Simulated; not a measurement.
# Ag2Si2Ho2, PBE: a self-consistent calculation at fixed positions

Program: an electronic-structure code (development build), plane waves with its own PAW datasets. The cell is a known structure type with other elements put in, then strained and with its atoms displaced. It was generated, and needn't be a real material.

## Input

Lengths are in Å, energies in eV and positions fractional. Keys for the starting density, mixing and convergence are left out.

```yaml
crystal:
  lattice:
    - [4.318867, -0.006485, 0.002871]
    - [-2.16505, 3.742218, -0.002968]
    - [0.005104, -0.003145, 7.662928]
  atoms:
    - { symbol: Ag, position: [0.333463, 0.623078, 0.251725] }
    - { symbol: Ag, position: [0.752114, 0.393392, 0.749518] }
    - { symbol: Si, position: [0.372526, 0.690833, 0.703485] }
    - { symbol: Si, position: [0.630717, 0.312446, 0.265252] }
    - { symbol: Ho, position: [0.995712, 0.055616, 0.00436] }
    - { symbol: Ho, position: [0.956878, 0.061309, 0.508279] }
kpoints:
  mp_grid: { grid: [5, 5, 3], shift: [0.0, 0.5, 0.5] }
magnetization:
  spin_polarized: false
scf:
  occupations: { method: fermi_dirac }
  lower_state_search: "off"
hamiltonian:
  pseudopotentials: { kind: paw }
  xc: pbe
basis:
  ecutwfc: 420
```

## Result

- Free energy: -39088.2088 eV per cell, -6514.7015 eV per atom (its zero depends on the PAW datasets)
- Energy extrapolated to zero smearing: -39087.5143 eV per cell
- Valence electrons: 88
- k-points at the start of the run: 38
- Spin: not polarised

Electrons near each atom are the smooth valence density's integral over a sphere (radii in Å: Ag 1.40, Si 1.40, Ho 1.40). The spheres may overlap, only waves up to 11 Å⁻¹ are summed, and the values aren't ionic charges.

| Atom | Electrons |
|---|---|
| Ag 1 | 18.39 |
| Ag 2 | 18.37 |
| Si 3 | 3.50 |
| Si 4 | 3.49 |
| Ho 5 | 18.91 |
| Ho 6 | 19.08 |

Long-wave Fourier components of the smooth valence density, as the integral over the cell of the density times exp(-iG·r), in electrons:

| h k l | d, Å | Re | Im |
|---|---|---|---|
| 0 0 1 | 7.663 | -1.56 | 0.35 |
| 0 0 2 | 3.832 | -1.41 | -3.00 |
| 1 -1 0 | 3.745 | 12.4 | 18.0 |
| 0 1 0 | 3.739 | 5.84 | -10.0 |
| 1 0 0 | 3.735 | 20.8 | 6.57 |
| 1 -1 1 | 3.367 | 23.1 | -8.94 |
| 1 -1 -1 | 3.362 | -18.5 | 1.06 |
| 0 1 -1 | 3.361 | -14.8 | 0.67 |
| 0 1 1 | 3.359 | 15.9 | -0.42 |
| 1 0 1 | 3.358 | -22.5 | 4.14 |
| 1 0 -1 | 3.357 | 24.5 | -10.6 |
| 1 -1 2 | 2.680 | 33.3 | 8.39 |
| 0 1 -2 | 2.677 | 41.3 | -7.83 |
| 1 -1 -2 | 2.676 | 30.7 | 11.6 |

This state isn't known to be the ground state. Spin polarisation was switched off, and a magnetic state may lie much lower.
